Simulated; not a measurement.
# Zn6Cl4, BLYP: a self-consistent calculation at fixed positions

Program: an electronic-structure code (development build), plane waves with its own PAW datasets. The cell is a known structure type with other elements put in, at an estimated volume. It was generated, and needn't be a real material.

## Input

Lengths are in Å, energies in eV and positions fractional. Keys for the starting density, mixing and convergence are left out.

```yaml
crystal:
  lattice:
    - [6.108496, 0.0, 0.0]
    - [0.0, 6.108496, 0.0]
    - [0.0, 0.0, 6.108496]
  atoms:
    - { symbol: Zn, position: [0.0, 0.5, 0.5] }
    - { symbol: Zn, position: [0.0, 0.5, 0.0] }
    - { symbol: Zn, position: [0.5, 0.0, 0.5] }
    - { symbol: Zn, position: [0.0, 0.0, 0.5] }
    - { symbol: Zn, position: [0.5, 0.0, 0.0] }
    - { symbol: Zn, position: [0.5, 0.5, 0.0] }
    - { symbol: Cl, position: [0.25, 0.25, 0.25] }
    - { symbol: Cl, position: [0.25, 0.75, 0.75] }
    - { symbol: Cl, position: [0.75, 0.75, 0.25] }
    - { symbol: Cl, position: [0.75, 0.25, 0.75] }
kpoints:
  mp_grid: { grid: [3, 3, 3], shift: [0.5, 0.5, 0.5] }
magnetization:
  spin_polarized: false
scf:
  occupations: { method: fermi_dirac }
  lower_state_search: "off"
hamiltonian:
  pseudopotentials: { kind: paw }
  xc: blyp
basis:
  ecutwfc: 420
```

## Result

- Free energy: -24308.5839 eV per cell, -2430.8584 eV per atom (its zero depends on the PAW datasets)
- Energy extrapolated to zero smearing: -24308.4680 eV per cell
- Valence electrons: 100
- k-points at the start of the run: 4
- Spin: not polarised

Electrons near each atom are the smooth valence density's integral over a sphere (radii in Å: Zn 1.40, Cl 1.28). The spheres may overlap, only waves up to 11 Å⁻¹ are summed, and the values aren't ionic charges.

| Atom | Electrons |
|---|---|
| Zn 1 | 11.01 |
| Zn 2 | 11.01 |
| Zn 3 | 11.01 |
| Zn 4 | 11.01 |
| Zn 5 | 11.01 |
| Zn 6 | 11.01 |
| Cl 7 | 6.20 |
| Cl 8 | 6.20 |
| Cl 9 | 6.20 |
| Cl 10 | 6.20 |

Long-wave Fourier components of the smooth valence density, as its integral over the cell times exp(-iG·r), in electrons:

| h k l | d, Å | Re | Im |
|---|---|---|---|
| 0 1 1 | 4.319 | -19.7 | 0.00 |
| 0 1 -1 | 4.319 | -19.7 | 0.00 |
| 1 0 1 | 4.319 | -19.7 | 0.00 |
| 1 0 -1 | 4.319 | -19.7 | 0.00 |
| 1 1 0 | 4.319 | -19.7 | 0.00 |
| 1 -1 0 | 4.319 | -19.7 | 0.00 |
| 1 1 1 | 3.527 | 0.00 | 17.0 |
| 1 1 -1 | 3.527 | 0.00 | -17.0 |
| 1 -1 1 | 3.527 | 0.00 | -17.0 |
| 1 -1 -1 | 3.527 | 0.00 | 17.0 |
| 0 0 2 | 3.054 | 36.9 | 0.00 |
| 0 2 0 | 3.054 | 36.9 | 0.00 |
| 2 0 0 | 3.054 | 36.9 | 0.00 |
| 1 1 2 | 2.494 | -15.1 | 0.00 |

This state isn't known to be the ground state.
